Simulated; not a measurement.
# Si2Au2Eu, r2SCAN: a self-consistent calculation at fixed positions

Program: an electronic-structure code (development build), plane waves with its own PAW datasets. The cell is a crystal's, with a point defect. It was generated, and needn't be a real material.

## Input

Lengths are in Å, energies in eV and positions fractional. Keys for the starting density, mixing and convergence are left out.

```yaml
crystal:
  lattice:
    - [0.033329, 4.41702, 0.133686]
    - [4.338991, 0.033329, -0.019195]
    - [2.208431, 2.070066, -5.045393]
  atoms:
    - { symbol: Si, position: [0.380765, 0.374165, 0.237147] }
    - { symbol: Au, position: [0.608793, 0.61817, 0.756546] }
    - { symbol: Eu, position: [0.99284, 0.990004, 0.99832] }
    - { symbol: Au, position: [0.776122, 0.268789, 0.491783] }
    - { symbol: Si, position: [0.249501, 0.74227, 0.506484] }
kpoints:
  mp_grid: { grid: [4, 5, 4], shift: [0.0, 0.0, 0.5] }
magnetization:
  spin_polarized: false
scf:
  occupations: { method: fermi_dirac, width: 0.0544 }
  lower_state_search: standard
hamiltonian:
  pseudopotentials: { kind: paw }
  xc: r2scan
basis:
  ecutwfc: 500
```

## Result

- Free energy: -36379.9064 eV per cell, -7275.9813 eV per atom (its zero depends on the PAW datasets)
- Energy extrapolated to zero smearing: -36379.8797 eV per cell
- Valence electrons: 63
- k-points at the start of the run: 40
- Spin: not polarised

Electrons near each atom are the smooth valence density's integral over a sphere (radii in Å: Si 1.40, Au 1.40, Eu 1.40). The spheres may overlap, only waves up to 11 Å⁻¹ are summed, and the values aren't ionic charges.

| Atom | Electrons |
|---|---|
| Si 1 | 3.46 |
| Au 2 | 18.21 |
| Eu 3 | 14.66 |
| Au 4 | 18.12 |
| Si 5 | 3.35 |

Long-wave Fourier components of the smooth valence density, as its integral over the cell times exp(-iG·r), in electrons:

| h k l | d, Å | Re | Im |
|---|---|---|---|
| 0 0 1 | 5.095 | -4.13 | 12.7 |
| 1 0 0 | 4.140 | 1.66 | 20.7 |
| 0 1 1 | 4.005 | 1.17 | 4.37 |
| 0 1 0 | 3.978 | -1.87 | -3.26 |
| 1 0 1 | 3.961 | -0.64 | -21.0 |
| 1 1 1 | 3.117 | 9.99 | 5.25 |
| 1 -1 0 | 3.069 | 9.65 | 1.09 |
| 1 0 -1 | 2.774 | 13.5 | -1.42 |
| 1 1 0 | 2.703 | 21.1 | -11.7 |
| 1 -1 -1 | 2.688 | 21.0 | -11.1 |
| 0 1 2 | 2.687 | 16.0 | -16.2 |
| 0 1 -1 | 2.662 | 17.5 | 17.5 |
| 1 1 2 | 2.618 | 18.4 | 8.79 |
| 1 0 2 | 2.616 | 16.7 | 3.53 |

This state isn't known to be the ground state.
